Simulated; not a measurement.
# Pb3CdTe4, a composed functional: a self-consistent calculation at fixed positions

Program: an electronic-structure code (development build), plane waves with its own PAW datasets. The cell is a crystal's, with a point defect. It was generated, and needn't be a real material.

## Input

Lengths are in Å, energies in eV and positions fractional. Keys for the starting density, mixing and convergence are left out.

```yaml
crystal:
  lattice:
    - [-6.217512, 2.959627, 3.142493]
    - [2.95587, -3.162575, 6.182162]
    - [3.21754, 3.259544, -0.08235]
  atoms:
    - { symbol: Pb, position: [0.995004, 0.008729, 0.988829] }
    - { symbol: Pb, position: [0.990186, 0.483825, 0.502552] }
    - { symbol: Cd, position: [0.49439, 0.747943, 0.264213] }
    - { symbol: Pb, position: [0.503216, 0.255699, 0.756811] }
    - { symbol: Te, position: [0.251944, 0.37579, 0.110091] }
    - { symbol: Te, position: [0.254161, 0.874865, 0.61808] }
    - { symbol: Te, position: [0.7438, 0.131496, 0.378345] }
    - { symbol: Te, position: [0.75332, 0.629139, 0.898368] }
kpoints:
  mp_grid: { grid: [3, 3, 4], shift: [0.5, 0.5, 0.0] }
magnetization:
  spin_polarized: false
scf:
  occupations: { method: fermi_dirac }
  lower_state_search: "off"
hamiltonian:
  pseudopotentials: { kind: paw }
  xc: { exchange: { rpbe: 0.75, pbe: 0.25 }, correlation: lda }
basis:
  ecutwfc: 420
```

## Result

- Free energy: -72545.8283 eV per cell, -9068.2285 eV per atom (its zero depends on the PAW datasets)
- Energy extrapolated to zero smearing: -72545.8204 eV per cell
- Valence electrons: 126
- k-points at the start of the run: 19
- Spin: not polarised

Electrons near each atom are the smooth valence density's integral over a sphere (radii in Å: Pb 1.40, Cd 1.40, Te 1.40). The spheres may overlap, only waves up to 11 Å⁻¹ are summed, and the values aren't ionic charges.

| Atom | Electrons |
|---|---|
| Pb 1 | 11.97 |
| Pb 2 | 11.99 |
| Cd 3 | 18.58 |
| Pb 4 | 11.99 |
| Te 5 | 14.24 |
| Te 6 | 14.19 |
| Te 7 | 14.25 |
| Te 8 | 14.21 |

Long-wave Fourier components of the smooth valence density, as its integral over the cell times exp(-iG·r), in electrons:

| h k l | d, Å | Re | Im |
|---|---|---|---|
| 0 1 0 | 7.438 | -0.85 | 4.19 |
| 1 0 0 | 7.107 | -7.01 | 0.70 |
| 1 -1 0 | 5.623 | -1.12 | 7.05 |
| 1 1 0 | 4.761 | 1.05 | -7.84 |
| 1 0 -1 | 4.370 | 0.85 | -6.99 |
| 0 0 1 | 4.344 | 0.34 | -5.99 |
| 0 1 -1 | 3.903 | -9.03 | -1.73 |
| 1 -1 -1 | 3.790 | -1.30 | -2.20 |
| 1 1 -1 | 3.746 | -2.53 | 3.42 |
| 0 2 0 | 3.719 | -7.77 | 1.12 |
| 0 1 1 | 3.616 | -2.10 | 0.15 |
| 2 0 0 | 3.553 | -2.24 | 2.75 |
| 1 -2 0 | 3.544 | -2.25 | -0.72 |
| 2 -1 0 | 3.434 | 2.13 | -5.97 |

This state isn't known to be the ground state.
